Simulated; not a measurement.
# Pr4Mg8, PBE: a self-consistent calculation at fixed positions

Program: an electronic-structure code (development build), plane waves with its own PAW datasets. The cell is a known structure type with other elements put in, at an estimated volume. It was generated, and needn't be a real material.

## Input

Lengths are in Å, energies in eV and positions fractional. Keys for the starting density, mixing and convergence are left out.

```yaml
crystal:
  lattice:
    - [3.227782, 5.590677, 0.0]
    - [-3.227782, 5.590677, 0.0]
    - [0.0, 0.0, 10.472442]
  atoms:
    - { symbol: Pr, position: [0.3333, 0.3334, 0.0619] }
    - { symbol: Pr, position: [0.6666, 0.6667, 0.5619] }
    - { symbol: Pr, position: [0.3333, 0.3334, 0.4381] }
    - { symbol: Pr, position: [0.6667, 0.6667, 0.9381] }
    - { symbol: Mg, position: [0.0, 0.0, 0.0] }
    - { symbol: Mg, position: [0.0, 0.0, 0.5] }
    - { symbol: Mg, position: [0.83129, 0.83129, 0.25] }
    - { symbol: Mg, position: [0.16871, 0.66258, 0.75] }
    - { symbol: Mg, position: [0.33742, 0.83129, 0.25] }
    - { symbol: Mg, position: [0.16871, 0.16871, 0.75] }
    - { symbol: Mg, position: [0.83129, 0.33742, 0.25] }
    - { symbol: Mg, position: [0.66258, 0.16871, 0.75] }
kpoints:
  mp_grid: { grid: [3, 3, 2], shift: [0.0, 0.0, 0.5] }
magnetization:
  spin_polarized: false
scf:
  occupations: { method: fermi_dirac }
  lower_state_search: "off"
hamiltonian:
  pseudopotentials: { kind: paw }
  xc: pbe
basis:
  ecutwfc: 420
```

## Result

- Free energy: -43126.2186 eV per cell, -3593.8516 eV per atom (its zero depends on the PAW datasets)
- Energy extrapolated to zero smearing: -43125.0280 eV per cell
- Valence electrons: 132
- k-points at the start of the run: 6
- Spin: not polarised

Electrons near each atom are the smooth valence density's integral over a sphere (radii in Å: Pr 1.40, Mg 1.40). The spheres may overlap, only waves up to 11 Å⁻¹ are summed, and the values aren't ionic charges.

| Atom | Electrons |
|---|---|
| Pr 1 | 10.34 |
| Pr 2 | 10.34 |
| Pr 3 | 10.34 |
| Pr 4 | 10.34 |
| Mg 5 | 8.83 |
| Mg 6 | 8.83 |
| Mg 7 | 8.83 |
| Mg 8 | 8.83 |
| Mg 9 | 8.83 |
| Mg 10 | 8.83 |
| Mg 11 | 8.83 |
| Mg 12 | 8.83 |

Long-wave Fourier components of the smooth valence density, as the integral over the cell of the density times exp(-iG·r), in electrons:

| h k l | d, Å | Re | Im |
|---|---|---|---|
| 0 1 0 | 5.591 | 6.00 | 0.01 |
| 1 0 0 | 5.591 | 6.01 | 0.00 |
| 1 1 0 | 5.591 | 6.01 | 0.00 |
| 0 0 2 | 5.236 | -7.70 | 0.00 |
| 0 1 1 | 4.932 | 3.25 | 0.00 |
| 0 1 -1 | 4.932 | -3.25 | 0.00 |
| 1 0 1 | 4.932 | 3.25 | 0.00 |
| 1 0 -1 | 4.932 | -3.24 | 0.00 |
| 1 1 1 | 4.932 | -3.25 | 0.00 |
| 1 1 -1 | 4.932 | 3.24 | 0.00 |
| 0 1 2 | 3.822 | -1.92 | 0.00 |
| 0 1 -2 | 3.822 | -1.92 | 0.00 |
| 1 0 2 | 3.822 | -1.91 | 0.00 |
| 1 0 -2 | 3.822 | -1.91 | 0.00 |

This state isn't known to be the ground state. Spin polarisation was switched off, and a magnetic state may lie much lower.
